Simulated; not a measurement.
# SBeO4, r2SCANh: a self-consistent calculation at fixed positions

Program: an electronic-structure code (development build), plane waves with its own PAW datasets. The cell matches entry 1528540 of the Crystallography Open Database, at 1.028 times its volume per atom.

## Input

Lengths are in Å, energies in eV and positions fractional. Keys for the starting density, mixing and convergence are left out.

```yaml
crystal:
  lattice:
    - [0.0, 4.531137, 0.0]
    - [4.531137, 0.0, 0.0]
    - [2.265569, 2.265569, -3.481609]
  atoms:
    - { symbol: S, position: [0.0, 0.0, 0.0] }
    - { symbol: Be, position: [0.75, 0.25, 0.5] }
    - { symbol: O, position: [0.364, 0.002, 0.74] }
    - { symbol: O, position: [0.998, 0.104, 0.26] }
    - { symbol: O, position: [0.896, 0.258, 0.74] }
    - { symbol: O, position: [0.742, 0.636, 0.26] }
kpoints:
  mp_grid: { grid: [3, 3, 3], shift: [0, 0, 0] }
magnetization:
  spin_polarized: false
scf:
  occupations: { method: fermi_dirac }
hamiltonian:
  pseudopotentials: { kind: paw }
  xc: r2scanh
basis:
  ecutwfc: 500
```

## Result

The hybrid ran on the mesh above. Its free energy and density were then corrected to a 5×5×5 mesh, by adding the change that an r2SCAN run showed between the two meshes.

- Free energy: -3273.9244 eV per cell, -545.6541 eV per atom (its zero depends on the PAW datasets)
- Valence electrons: 32
- k-points at the start of the run: 6
- Spin: not polarised

Electrons near each atom are the smooth valence density's integral over a sphere (radii in Å: S 1.32, Be 1.31, O 0.95). The spheres may overlap, only waves up to 11 Å⁻¹ are summed, and the values aren't ionic charges.

| Atom | Electrons |
|---|---|
| S 1 | 9.45 |
| Be 2 | 5.12 |
| O 3 | 6.00 |
| O 4 | 6.00 |
| O 5 | 6.00 |
| O 6 | 6.00 |

Long-wave Fourier components of the smooth valence density, as its integral over the cell times exp(-iG·r), in electrons:

| h k l | d, Å | Re | Im |
|---|---|---|---|
| 0 1 1 | 3.798 | 8.48 | 5.09 |
| 1 0 1 | 3.798 | 8.48 | -5.09 |
| 0 1 0 | 3.798 | 8.48 | -5.09 |
| 1 0 0 | 3.798 | 8.48 | 5.09 |
| 0 0 1 | 3.482 | 0.87 | 0.00 |
| 1 1 1 | 3.204 | 3.17 | 0.00 |
| 1 -1 0 | 3.204 | 3.17 | 0.00 |
| 1 1 2 | 2.358 | 1.39 | 10.7 |
| 1 -1 1 | 2.358 | 1.39 | -10.7 |
| 1 -1 -1 | 2.358 | 1.39 | 10.7 |
| 1 1 0 | 2.358 | 1.39 | -10.7 |
| 0 2 1 | 2.266 | -5.84 | 0.00 |
| 2 0 1 | 2.266 | -5.84 | 0.00 |
| 0 1 2 | 2.066 | -3.13 | 2.37 |

This state isn't known to be the ground state.
